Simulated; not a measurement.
# Cl7Zn2Rb3, a composed functional: a self-consistent calculation at fixed positions

Program: an electronic-structure code (development build), plane waves with its own PAW datasets. The cell is a known structure type with other elements put in, at an estimated volume, with no exact symmetry. It was generated, and needn't be a real material.

## Input

Lengths are in Å, energies in eV and positions fractional. Keys for the starting density, mixing and convergence are left out.

```yaml
crystal:
  lattice:
    - [-0.15034812, 5.06202611, -0.02869212]
    - [5.08422339, -0.15034812, -0.10428526]
    - [2.73683993, 2.53009718, -13.19053066]
  atoms:
    - { symbol: Cl, position: [0.001, 0.043313, 0.993093] }
    - { symbol: Zn, position: [0.363184, 0.419041, 0.220856] }
    - { symbol: Zn, position: [0.602389, 0.585586, 0.795053] }
    - { symbol: Cl, position: [0.63387, 0.085407, 0.802476] }
    - { symbol: Cl, position: [0.105571, 0.558011, 0.817269] }
    - { symbol: Cl, position: [0.385834, 0.843796, 0.170744] }
    - { symbol: Cl, position: [0.940929, 0.387911, 0.17649] }
    - { symbol: Cl, position: [0.283205, 0.261172, 0.396113] }
    - { symbol: Cl, position: [0.712736, 0.60234, 0.626284] }
    - { symbol: Rb, position: [0.503733, 0.532643, 0.001932] }
    - { symbol: Rb, position: [0.176246, 0.19116, 0.641988] }
    - { symbol: Rb, position: [0.854475, 0.817501, 0.339553] }
kpoints:
  mp_grid: { grid: [4, 4, 2], shift: [0.5, 0.0, 0.0] }
magnetization:
  spin_polarized: false
scf:
  occupations: { method: cold, width: 0.0649 }
  lower_state_search: "off"
hamiltonian:
  pseudopotentials: { kind: paw }
  xc:
    exchange: { pbe: { weight: 1.0, kappa: 0.579, mu: 0.2104 } }
    correlation: lyp
basis:
  ecutwfc: 420
```

## Result

- Free energy: -23944.9436 eV per cell, -1995.4120 eV per atom (its zero depends on the PAW datasets)
- Energy extrapolated to zero smearing: -23944.9445 eV per cell
- Valence electrons: 100
- k-points at the start of the run: 16
- Spin: not polarised

Electrons near each atom are the smooth valence density's integral over a sphere (radii in Å: Cl 1.28, Zn 1.40, Rb 1.40). The spheres may overlap, only waves up to 11 Å⁻¹ are summed, and the values aren't ionic charges.

| Atom | Electrons |
|---|---|
| Cl 1 | 6.15 |
| Zn 2 | 11.39 |
| Zn 3 | 11.11 |
| Cl 4 | 6.20 |
| Cl 5 | 6.19 |
| Cl 6 | 6.29 |
| Cl 7 | 6.21 |
| Cl 8 | 6.20 |
| Cl 9 | 6.23 |
| Rb 10 | 7.47 |
| Rb 11 | 7.44 |
| Rb 12 | 7.44 |

Long-wave Fourier components of the smooth valence density, as its integral over the cell times exp(-iG·r), in electrons:

| h k l | d, Å | Re | Im |
|---|---|---|---|
| 0 0 1 | 13.115 | 12.0 | 0.71 |
| 0 0 2 | 6.558 | -24.8 | -0.22 |
| 0 1 1 | 5.021 | -9.35 | 1.81 |
| 1 0 1 | 4.976 | -19.2 | -1.84 |
| 1 0 0 | 4.952 | -9.28 | -3.10 |
| 0 1 0 | 4.944 | -19.6 | -2.07 |
| 0 1 2 | 4.470 | 7.98 | 0.94 |
| 1 0 2 | 4.401 | 2.04 | -0.54 |
| 0 0 3 | 4.372 | -3.56 | 0.17 |
| 1 0 -1 | 4.351 | 8.31 | 3.45 |
| 0 1 -1 | 4.311 | -0.73 | 4.90 |
| 0 1 3 | 3.725 | 15.4 | -5.14 |
| 1 -1 0 | 3.693 | 28.3 | 5.56 |
| 1 0 3 | 3.664 | 16.4 | 4.62 |

This state isn't known to be the ground state.
